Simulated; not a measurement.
# ReF6K2, a composed functional: a self-consistent calculation at fixed positions

Program: an electronic-structure code (development build), plane waves with its own PAW datasets. The cell is a slab in vacuum. It was generated, and needn't be a real material.

## Input

Lengths are in Å, energies in eV and positions fractional. Keys for the starting density, mixing and convergence are left out.

```yaml
crystal:
  lattice:
    - [5.901735, 0.0, 0.0]
    - [-0.00765, -4.477293, 0.0]
    - [0.0, 0.0, 17.017597]
  atoms:
    - { symbol: Re, position: [0.213229, 0.971018, 0.146088] }
    - { symbol: F, position: [0.503159, 0.180738, 0.113657] }
    - { symbol: F, position: [0.236432, 0.208626, 0.261894] }
    - { symbol: F, position: [0.0493, 0.211736, 0.097177] }
    - { symbol: F, position: [0.478296, 0.805286, 0.176288] }
    - { symbol: F, position: [0.247386, 0.77026, 0.055569] }
    - { symbol: F, position: [0.986871, 0.769233, 0.197844] }
    - { symbol: K, position: [0.742818, 0.261557, 0.23989] }
    - { symbol: K, position: [0.736192, 0.666502, 0.051791] }
kpoints:
  mp_grid: { grid: [3, 4, 1], shift: [0.0, 0.5, 0.0] }
magnetization:
  spin_polarized: false
scf:
  occupations: { method: fermi_dirac }
  lower_state_search: "off"
hamiltonian:
  pseudopotentials: { kind: paw }
  xc:
    exchange: { pbe: { weight: 1.0, kappa: 0.682, mu: 0.1146 } }
    correlation: { pbe: { weight: 1.0, beta: 0.0751 } }
basis:
  ecutwfc: 420
```

## Result

- Free energy: -18503.4992 eV per cell, -2055.9444 eV per atom (its zero depends on the PAW datasets)
- Energy extrapolated to zero smearing: -18503.3491 eV per cell
- Valence electrons: 75
- k-points at the start of the run: 6
- Spin: not polarised

Electrons near each atom are the smooth valence density's integral over a sphere (radii in Å: Re 1.40, F 0.96, K 1.40). The spheres may overlap, only waves up to 11 Å⁻¹ are summed, and the values aren't ionic charges.

| Atom | Electrons |
|---|---|
| Re 1 | 15.58 |
| F 2 | 6.74 |
| F 3 | 6.63 |
| F 4 | 6.93 |
| F 5 | 6.82 |
| F 6 | 6.82 |
| F 7 | 6.78 |
| K 8 | 7.81 |
| K 9 | 7.80 |

Long-wave Fourier components of the smooth valence density, as the integral over the cell of the density times exp(-iG·r), in electrons:

| h k l | d, Å | Re | Im |
|---|---|---|---|
| 0 0 1 | 17.018 | 40.0 | -54.0 |
| 0 0 2 | 8.509 | -13.0 | -45.4 |
| 1 0 0 | 5.902 | 2.13 | -13.2 |
| 0 0 3 | 5.673 | -21.1 | -9.81 |
| 1 0 1 | 5.576 | -9.85 | -9.23 |
| 1 0 -1 | 5.576 | 10.6 | -5.52 |
| 1 0 2 | 4.849 | -12.2 | 2.33 |
| 1 0 -2 | 4.849 | 9.36 | 2.61 |
| 0 1 0 | 4.477 | 16.5 | 1.48 |
| 0 1 1 | 4.330 | 5.09 | -6.18 |
| 0 1 -1 | 4.330 | 11.5 | 21.7 |
| 0 0 4 | 4.254 | -4.93 | -1.08 |
| 1 0 3 | 4.090 | -5.34 | 9.45 |
| 1 0 -3 | 4.090 | 6.37 | 6.16 |

This state isn't known to be the ground state.
